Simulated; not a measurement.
# Nd2Cl2O4H4, PBE: a self-consistent calculation at fixed positions

Program: an electronic-structure code (development build), plane waves with its own PAW datasets. The cell is strained, with displaced atoms. It was generated, and needn't be a real material.

## Input

Lengths are in Å, energies in eV and positions fractional. Keys for the starting density, mixing and convergence are left out.

```yaml
crystal:
  lattice:
    - [6.281085, -0.013286, -0.085481]
    - [-0.008298, 3.86455, -0.01454]
    - [-2.817043, -0.017716, 6.326276]
  atoms:
    - { symbol: Nd, position: [0.306455, 0.258816, 0.132126] }
    - { symbol: Nd, position: [0.696017, 0.760878, 0.873014] }
    - { symbol: Cl, position: [0.252082, 0.751471, 0.440115] }
    - { symbol: Cl, position: [0.747933, 0.25744, 0.557371] }
    - { symbol: O, position: [0.096787, 0.773931, 0.909542] }
    - { symbol: O, position: [0.896471, 0.239901, 0.079377] }
    - { symbol: H, position: [0.122998, 0.732796, 0.773089] }
    - { symbol: H, position: [0.880685, 0.257835, 0.209738] }
    - { symbol: O, position: [0.568128, 0.758782, 0.160338] }
    - { symbol: O, position: [0.417095, 0.240075, 0.83905] }
    - { symbol: H, position: [0.694499, 0.748504, 0.300514] }
    - { symbol: H, position: [0.266865, 0.237186, 0.700798] }
kpoints:
  mp_grid: { grid: [3, 5, 3], shift: [0.0, 0.5, 0.0] }
magnetization:
  spin_polarized: false
scf:
  occupations: { method: fermi_dirac }
  lower_state_search: "off"
hamiltonian:
  pseudopotentials: { kind: paw }
  xc: pbe
basis:
  ecutwfc: 420
```

## Result

- Free energy: -19164.7913 eV per cell, -1597.0659 eV per atom (its zero depends on the PAW datasets)
- Energy extrapolated to zero smearing: -19164.1623 eV per cell
- Valence electrons: 70
- k-points at the start of the run: 23
- Spin: not polarised

Electrons near each atom are the smooth valence density's integral over a sphere (radii in Å: Nd 1.40, Cl 1.28, O 0.95, H 0.66). The spheres may overlap, only waves up to 11 Å⁻¹ are summed, and the values aren't ionic charges.

| Atom | Electrons |
|---|---|
| Nd 1 | 11.45 |
| Nd 2 | 11.45 |
| Cl 3 | 6.24 |
| Cl 4 | 6.24 |
| O 5 | 5.80 |
| O 6 | 5.89 |
| H 7 | 0.89 |
| H 8 | 1.09 |
| O 9 | 5.86 |
| O 10 | 5.80 |
| H 11 | 1.06 |
| H 12 | 0.92 |

Long-wave Fourier components of the smooth valence density, as the integral over the cell of the density times exp(-iG·r), in electrons:

| h k l | d, Å | Re | Im |
|---|---|---|---|
| 0 0 1 | 6.287 | 19.9 | 0.04 |
| 1 0 0 | 5.703 | -7.70 | -0.28 |
| 1 0 -1 | 5.533 | 6.63 | -0.57 |
| 0 1 0 | 3.864 | 1.58 | -0.05 |
| 1 0 1 | 3.548 | -6.35 | 1.01 |
| 1 0 -2 | 3.426 | 7.11 | 0.73 |
| 0 1 -1 | 3.304 | 5.80 | -0.93 |
| 0 1 1 | 3.281 | -3.05 | 0.79 |
| 1 -1 0 | 3.210 | 4.91 | 0.48 |
| 1 1 0 | 3.189 | -4.38 | 0.16 |
| 1 -1 -1 | 3.168 | 4.61 | 0.61 |
| 1 1 -1 | 3.168 | -4.84 | 0.65 |
| 0 0 2 | 3.144 | 3.48 | 0.31 |
| 2 0 -1 | 3.139 | 0.17 | 1.03 |

This state isn't known to be the ground state. Spin polarisation was switched off, and a magnetic state may lie much lower.
